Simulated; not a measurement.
# H4Rb4, PBE: a self-consistent calculation at fixed positions

Program: an electronic-structure code (development build), plane waves with its own PAW datasets. The cell is a crystal's, with a point defect. It was generated, and needn't be a real material.

## Input

Lengths are in Å, energies in eV and positions fractional. Keys for the starting density, mixing and convergence are left out.

```yaml
crystal:
  lattice:
    - [-3.080387, -0.000603, 3.057986]
    - [3.045249, -6.16514, 3.024054]
    - [3.02251, 6.141195, 2.998903]
  atoms:
    - { symbol: H, position: [0.03605, 0.007984, 0.008741] }
    - { symbol: Rb, position: [0.025052, 0.501912, 0.483145] }
    - { symbol: Rb, position: [0.474731, 0.99067, 0.493452] }
    - { symbol: Rb, position: [0.511383, 0.487992, 0.99732] }
    - { symbol: H, position: [0.029291, 0.251259, 0.752011] }
    - { symbol: H, position: [0.025008, 0.752913, 0.252902] }
    - { symbol: H, position: [0.530972, 0.255012, 0.250064] }
    - { symbol: Rb, position: [0.480399, 0.758049, 0.738645] }
kpoints:
  mp_grid: { grid: [4, 3, 3], shift: [0.0, 0.0, 0.0] }
magnetization:
  spin_polarized: true
scf:
  occupations: { method: tetrahedron }
hamiltonian:
  pseudopotentials: { kind: paw }
  xc: pbe
total_charge: -1
basis:
  ecutwfc: 420
```

## Result

- Free energy: -13125.0342 eV per cell, -1640.6293 eV per atom (its zero depends on the PAW datasets)
- Valence electrons: 41
- k-points at the start of the run: 19
- Spin: collinear
- Total spin moment of the cell: about -1.0 μB

Electrons near each atom are the smooth valence density's integral over a sphere (radii in Å: H 0.66, Rb 1.40). The spheres may overlap, only waves up to 11 Å⁻¹ are summed, and the values aren't ionic charges. The spin moments are the program's own, from other spheres that don't overlap.

| Atom | Electrons | Spin moment, μB |
|---|---|---|
| H 1 | 0.55 | 0.01 |
| Rb 2 | 7.53 | -0.06 |
| Rb 3 | 7.50 | -0.03 |
| Rb 4 | 7.48 | -0.03 |
| H 5 | 0.58 | -0.01 |
| H 6 | 0.59 | 0.00 |
| H 7 | 0.57 | 0.01 |
| Rb 8 | 7.56 | -0.08 |

Long-wave Fourier components of the smooth valence density, as its integral over the cell times exp(-iG·r), in electrons:

| h k l | d, Å | Re | Im |
|---|---|---|---|
| 0 1 0 | 7.040 | -6.02 | 6.27 |
| 0 0 1 | 7.003 | -6.86 | 5.33 |
| 0 1 -1 | 6.153 | -0.01 | -2.28 |
| 1 0 0 | 4.340 | -9.54 | -2.53 |
| 0 1 1 | 4.275 | -9.51 | -0.82 |
| 0 2 -1 | 3.706 | -3.30 | 5.00 |
| 1 -1 0 | 3.704 | -5.14 | 3.31 |
| 1 0 -1 | 3.700 | -4.49 | 6.33 |
| 0 1 -2 | 3.690 | -4.97 | -3.18 |
| 1 1 0 | 3.685 | -3.39 | -4.55 |
| 1 0 1 | 3.679 | -3.05 | -2.68 |
| 1 1 -1 | 3.547 | 7.92 | -0.23 |
| 1 -1 1 | 3.546 | 8.22 | -1.10 |
| 0 2 0 | 3.520 | 8.02 | 1.78 |

This state isn't known to be the ground state.
